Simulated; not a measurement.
# Ni2Bi4S8K2, PBE +U: a self-consistent calculation at fixed positions

Program: an electronic-structure code (development build), plane waves with its own PAW datasets. The cell is a known structure type with other elements put in, then strained and with its atoms displaced. It was generated, and needn't be a real material.

## Input

Lengths are in Å, energies in eV and positions fractional. Keys for the starting density, mixing and convergence are left out.

```yaml
crystal:
  lattice:
    - [3.923918, 0.06419, -0.011909]
    - [1.85222, -6.965881, -0.106809]
    - [0.042166, -0.208871, -14.306764]
  atoms:
    - { symbol: Ni, position: [0.178179, 0.703324, 0.513726] }
    - { symbol: Ni, position: [0.837808, 0.302313, 0.017702] }
    - { symbol: Bi, position: [0.379858, 0.223095, 0.821438] }
    - { symbol: Bi, position: [0.611489, 0.777553, 0.322762] }
    - { symbol: S, position: [0.247563, 0.476297, 0.364026] }
    - { symbol: S, position: [0.739436, 0.493372, 0.871986] }
    - { symbol: S, position: [0.267309, 0.462136, 0.632275] }
    - { symbol: S, position: [0.70908, 0.544722, 0.133989] }
    - { symbol: Bi, position: [0.676489, 0.701055, 0.708279] }
    - { symbol: Bi, position: [0.320742, 0.32139, 0.196917] }
    - { symbol: S, position: [0.021665, 0.952964, 0.77138] }
    - { symbol: S, position: [0.984869, 0.03858, 0.275977] }
    - { symbol: K, position: [0.097337, 0.785891, 0.987266] }
    - { symbol: K, position: [0.929148, 0.227203, 0.495657] }
    - { symbol: S, position: [0.442566, 0.117928, 0.008236] }
    - { symbol: S, position: [0.571458, 0.867689, 0.497865] }
kpoints:
  mp_grid: { grid: [5, 3, 2], shift: [0.0, 0.5, 0.0] }
magnetization:
  spin_polarized: false
scf:
  occupations: { method: methfessel_paxton, width: 0.0136 }
  lower_state_search: "off"
hamiltonian:
  pseudopotentials: { kind: paw }
  xc: pbe
  hubbard:
    projectors: all-electron-ortho-atomic
    sites: [{ species: Ni, l: d, u: 3.84, j: 0.92 }]
basis:
  ecutwfc: 420
```

## Result

- Free energy: -71562.1296 eV per cell, -4472.6331 eV per atom (its zero depends on the PAW datasets)
- Energy extrapolated to zero smearing: -71562.1295 eV per cell
- Valence electrons: 162
- k-points at the start of the run: 16
- Spin: not polarised

Electrons near each atom are the smooth valence density's integral over a sphere (radii in Å: Ni 1.38, Bi 1.40, S 1.32, K 1.40). The spheres may overlap, only waves up to 11 Å⁻¹ are summed, and the values aren't ionic charges.

| Atom | Electrons |
|---|---|
| Ni 1 | 17.63 |
| Ni 2 | 17.58 |
| Bi 3 | 12.61 |
| Bi 4 | 12.65 |
| S 5 | 5.27 |
| S 6 | 5.30 |
| S 7 | 5.27 |
| S 8 | 5.34 |
| Bi 9 | 12.64 |
| Bi 10 | 12.70 |
| S 11 | 5.30 |
| S 12 | 5.27 |
| K 13 | 7.85 |
| K 14 | 7.85 |
| S 15 | 5.31 |
| S 16 | 5.40 |

Eigenvalues of the Hubbard occupation matrices (for one spin):

- Ni 1 3d: 0.82 0.82 0.90 0.97 0.97
- Ni 2 3d: 0.78 0.85 0.92 0.96 0.97

Long-wave Fourier components of the smooth valence density, as its integral over the cell times exp(-iG·r), in electrons:

| h k l | d, Å | Re | Im |
|---|---|---|---|
| 0 0 1 | 14.302 | 0.79 | -0.26 |
| 0 0 2 | 7.151 | 9.85 | 3.61 |
| 0 1 0 | 6.993 | -15.7 | 0.53 |
| 0 1 1 | 6.356 | -5.95 | -37.6 |
| 0 1 -1 | 6.211 | 4.52 | -40.5 |
| 0 1 2 | 5.074 | -4.74 | 11.2 |
| 0 1 -2 | 4.928 | -1.17 | -13.0 |
| 0 0 3 | 4.767 | -1.24 | -2.58 |
| 0 1 3 | 3.994 | 1.30 | 9.04 |
| 0 1 -3 | 3.887 | 2.43 | 9.98 |
| 1 0 0 | 3.809 | 1.11 | -2.03 |
| 1 1 0 | 3.745 | 0.31 | -2.01 |
| 1 0 -1 | 3.682 | 1.23 | 15.6 |
| 1 0 1 | 3.679 | -1.34 | 16.3 |

This state isn't known to be the ground state.
